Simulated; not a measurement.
# YKSe2, PBE: a self-consistent calculation at fixed positions

Program: an electronic-structure code (development build), plane waves with its own PAW datasets. The cell is a known structure type with other elements put in, at an estimated volume. It was generated, and needn't be a real material.

## Input

Lengths are in Å, energies in eV and positions fractional. Keys for the starting density, mixing and convergence are left out.

```yaml
crystal:
  lattice:
    - [4.172158, 0.0, 0.0]
    - [-2.086079, 3.613197, 0.0]
    - [0.0, -2.408794, 7.567762]
  atoms:
    - { symbol: "Y", position: [0.5, 0.0, 0.5] }
    - { symbol: K, position: [0.0, 0.0, 0.0] }
    - { symbol: Se, position: [0.23444, 0.46888, 0.70332] }
    - { symbol: Se, position: [0.76556, 0.53112, 0.29668] }
kpoints:
  mp_grid: { grid: [5, 5, 3], shift: [0.0, 0.5, 0.5] }
magnetization:
  spin_polarized: false
scf:
  occupations: { method: fermi_dirac, width: 0.0237 }
  lower_state_search: "off"
hamiltonian:
  pseudopotentials: { kind: paw }
  xc: pbe
basis:
  ecutwfc: 420
```

## Result

- Free energy: -16331.7197 eV per cell, -4082.9299 eV per atom (its zero depends on the PAW datasets)
- Energy extrapolated to zero smearing: -16331.7197 eV per cell
- Valence electrons: 52
- k-points at the start of the run: 24
- Spin: not polarised

Electrons near each atom are the smooth valence density's integral over a sphere (radii in Å: Y 1.40, K 1.40, Se 1.40). The spheres may overlap, only waves up to 11 Å⁻¹ are summed, and the values aren't ionic charges.

| Atom | Electrons |
|---|---|
| Y 1 | 8.79 |
| K 2 | 7.84 |
| Se 3 | 15.14 |
| Se 4 | 15.14 |

Long-wave Fourier components of the smooth valence density, as its integral over the cell times exp(-iG·r), in electrons:

| h k l | d, Å | Re | Im |
|---|---|---|---|
| 0 0 1 | 7.568 | -10.2 | 0.00 |
| 0 0 2 | 3.784 | -8.29 | 0.00 |
| 1 0 0 | 3.568 | 2.00 | 0.00 |
| 1 -1 0 | 3.568 | 2.00 | 0.00 |
| 0 1 -1 | 3.568 | 2.00 | 0.00 |
| 0 1 0 | 3.443 | -11.7 | 0.00 |
| 1 0 -1 | 3.443 | -11.7 | 0.00 |
| 1 -1 1 | 3.443 | -11.7 | 0.00 |
| 0 1 -2 | 3.048 | 30.9 | 0.00 |
| 1 0 1 | 3.048 | 30.9 | 0.00 |
| 1 -1 -1 | 3.048 | 30.9 | 0.00 |
| 0 1 1 | 2.827 | 9.77 | 0.00 |
| 1 0 -2 | 2.827 | 9.77 | 0.00 |
| 1 -1 2 | 2.827 | 9.77 | 0.00 |

This state isn't known to be the ground state.
